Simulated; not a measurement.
# Br6P2, r2SCAN: a self-consistent calculation at fixed positions

Program: an electronic-structure code (development build), plane waves with its own PAW datasets. The cell is a known structure type with other elements put in, then strained and with its atoms displaced. It was generated, and needn't be a real material.

## Input

Lengths are in Å, energies in eV and positions fractional. Keys for the starting density, mixing and convergence are left out.

```yaml
crystal:
  lattice:
    - [0.201202, 7.319535, -0.116355]
    - [6.423128, -3.484424, 0.141238]
    - [-2.011292, 3.702335, -6.222965]
  atoms:
    - { symbol: Br, position: [0.732862, 0.977646, 0.980376] }
    - { symbol: Br, position: [0.280305, 0.009236, 0.991093] }
    - { symbol: Br, position: [0.291898, 0.154423, 0.555187] }
    - { symbol: Br, position: [0.704991, 0.824184, 0.436999] }
    - { symbol: Br, position: [0.185159, 0.564037, 0.187072] }
    - { symbol: Br, position: [0.810943, 0.433262, 0.798654] }
    - { symbol: P, position: [0.336714, 0.897616, 0.221901] }
    - { symbol: P, position: [0.652458, 0.07581, 0.754541] }
kpoints:
  mp_grid: { grid: [3, 3, 3], shift: [0.0, 0.0, 0.5] }
magnetization:
  spin_polarized: false
scf:
  occupations: { method: fermi_dirac, width: 0.0508 }
  lower_state_search: "off"
hamiltonian:
  pseudopotentials: { kind: paw }
  xc: r2scan
basis:
  ecutwfc: 500
```

## Result

- Free energy: -18275.3186 eV per cell, -2284.4148 eV per atom (its zero depends on the PAW datasets)
- Energy extrapolated to zero smearing: -18275.3175 eV per cell
- Valence electrons: 52
- k-points at the start of the run: 14
- Spin: not polarised

Electrons near each atom are the smooth valence density's integral over a sphere (radii in Å: Br 1.40, P 1.39). The spheres may overlap, only waves up to 11 Å⁻¹ are summed, and the values aren't ionic charges.

| Atom | Electrons |
|---|---|
| Br 1 | 6.08 |
| Br 2 | 6.14 |
| Br 3 | 6.11 |
| Br 4 | 6.18 |
| Br 5 | 6.19 |
| Br 6 | 6.12 |
| P 7 | 4.61 |
| P 8 | 4.60 |

Long-wave Fourier components of the smooth valence density, as its integral over the cell times exp(-iG·r), in electrons:

| h k l | d, Å | Re | Im |
|---|---|---|---|
| 0 1 0 | 6.136 | 12.9 | 1.24 |
| 0 0 1 | 6.135 | 5.34 | 1.07 |
| 1 0 0 | 6.100 | -4.43 | 0.03 |
| 1 -1 1 | 5.957 | -4.45 | 0.23 |
| 1 0 1 | 5.394 | -9.41 | -0.87 |
| 0 1 -1 | 5.328 | -7.91 | -0.55 |
| 1 -1 0 | 5.090 | -6.77 | -0.16 |
| 1 1 0 | 3.827 | -9.65 | -0.64 |
| 1 -1 2 | 3.756 | 10.8 | 1.02 |
| 0 1 1 | 3.752 | 9.78 | 1.35 |
| 1 0 -1 | 3.713 | 9.67 | -0.27 |
| 2 -1 1 | 3.654 | 12.3 | 0.81 |
| 1 -2 1 | 3.649 | -7.28 | 0.80 |
| 1 1 1 | 3.267 | 7.27 | 0.17 |

This state isn't known to be the ground state.
